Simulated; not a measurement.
# NPu, a composed functional: a self-consistent calculation at fixed positions

Program: an electronic-structure code (development build), plane waves with its own PAW datasets. The cell matches entry 1537834 of the Crystallography Open Database, at 1.024 times its volume per atom.

## Input

Lengths are in Å, energies in eV and positions fractional. Keys for the starting density, mixing and convergence are left out.

```yaml
crystal:
  lattice:
    - [0.0, 2.47847, 2.47847]
    - [2.47847, 0.0, 2.47847]
    - [2.47847, 2.47847, 0.0]
  atoms:
    - { symbol: "N", position: [0.5, 0.5, 0.5] }
    - { symbol: Pu, position: [0.0, 0.0, 0.0], spin: 5.0 }
kpoints:
  mp_grid: { grid: [6, 6, 6], shift: [0, 0, 0] }
magnetization:
  spin_polarized: true
scf:
  occupations: { method: fermi_dirac, width: 0.0317 }
hamiltonian:
  pseudopotentials: { kind: paw }
  xc: { exchange: pbe, correlation: pbe, exx: { coeff: 0.172 } }
basis:
  ecutwfc: 420
```

## Result

- Free energy: -15454.4038 eV per cell, -7727.2019 eV per atom (its zero depends on the PAW datasets)
- Energy extrapolated to zero smearing: -15454.4037 eV per cell
- Valence electrons: 21
- k-points at the start of the run: 16
- Spin: collinear
- Total spin moment of the cell: about 4.9 μB

Electrons near each atom are the smooth valence density's integral over a sphere (radii in Å: N 1.02, Pu 1.40). The spheres may overlap, only waves up to 11 Å⁻¹ are summed, and the values aren't ionic charges. The spin moments are the program's own, from other spheres that don't overlap.

| Atom | Electrons | Spin moment, μB |
|---|---|---|
| N 1 | 4.89 | -0.22 |
| Pu 2 | 13.36 | 4.37 |

Long-wave Fourier components of the smooth valence density, as the integral over the cell of the density times exp(-iG·r), in electrons:

| h k l | d, Å | Re | Im |
|---|---|---|---|
| 0 0 1 | 2.862 | 3.63 | 0.00 |
| 0 1 0 | 2.862 | 3.63 | 0.00 |
| 1 0 0 | 2.862 | 3.63 | 0.00 |
| 1 1 1 | 2.862 | 3.63 | 0.00 |
| 0 1 1 | 2.478 | 8.46 | 0.00 |
| 1 0 1 | 2.478 | 8.46 | 0.00 |
| 1 1 0 | 2.478 | 8.48 | 0.00 |
| 0 1 -1 | 1.752 | 3.82 | 0.00 |
| 1 0 -1 | 1.752 | 3.82 | 0.00 |
| 1 1 2 | 1.752 | 3.86 | 0.00 |
| 1 2 1 | 1.752 | 3.82 | 0.00 |
| 1 -1 0 | 1.752 | 3.86 | 0.00 |
| 2 1 1 | 1.752 | 3.82 | 0.00 |
| 0 1 2 | 1.495 | 0.14 | 0.00 |

This state isn't known to be the ground state. An open f shell has many self-consistent states, and a run often ends in a higher one.
